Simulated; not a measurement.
# Ca, PBEsol: a self-consistent calculation at fixed positions

Program: an electronic-structure code (development build), plane waves with its own PAW datasets. The system is an isolated atom, molecule or cluster in a periodic box.

## Input

Lengths are in Å, energies in eV and positions fractional. Keys for the starting density, mixing and convergence are left out.

```yaml
crystal:
  lattice:
    - [9.822446, 0.0, 0.0]
    - [0.0, 11.047549, 0.0]
    - [0.0, 0.0, 9.203787]
  atoms:
    - { symbol: Ca, position: [0.3654, 0.54273, 0.42151] }
kpoints:
  mp_grid: { grid: [1, 1, 1], shift: [0.0, 0.0, 0.0] }
magnetization:
  spin_polarized: false
scf:
  occupations: { method: cold, width: 0.0908 }
  lower_state_search: "off"
hamiltonian:
  pseudopotentials: { kind: paw }
  xc: pbesol
basis:
  ecutwfc: 420
```

## Result

- Free energy: -1791.6686 eV per cell, -1791.6686 eV per atom (its zero depends on the PAW datasets)
- Energy extrapolated to zero smearing: -1791.6686 eV per cell
- Valence electrons: 10
- k-points at the start of the run: 1
- Spin: not polarised

Electrons near each atom are the smooth valence density's integral over a sphere (radii in Å: Ca 1.40). The spheres may overlap, only waves up to 11 Å⁻¹ are summed, and the values aren't ionic charges.

| Atom | Electrons |
|---|---|
| Ca 1 | 8.20 |

Long-wave Fourier components of the smooth valence density, as its integral over the cell times exp(-iG·r), in electrons:

| h k l | d, Å | Re | Im |
|---|---|---|---|
| 0 1 0 | 11.047 | -8.96 | 2.47 |
| 1 0 0 | 9.822 | -6.05 | -6.83 |
| 0 0 1 | 9.204 | -7.93 | -4.26 |
| 1 1 0 | 7.341 | 7.18 | 4.68 |
| 1 -1 0 | 7.341 | 3.78 | 7.69 |
| 0 1 1 | 7.071 | 8.26 | 1.89 |
| 0 1 -1 | 7.071 | 6.13 | -5.85 |
| 1 0 1 | 6.716 | 1.92 | 8.12 |
| 1 0 -1 | 6.716 | 7.83 | 2.88 |
| 1 1 1 | 5.739 | -3.80 | -6.94 |
| 1 1 -1 | 5.739 | -7.89 | -0.66 |
| 1 -1 1 | 5.739 | 0.29 | -7.91 |
| 1 -1 -1 | 5.739 | -6.44 | -4.60 |
| 0 2 0 | 5.524 | 6.72 | -4.00 |

This state isn't known to be the ground state.
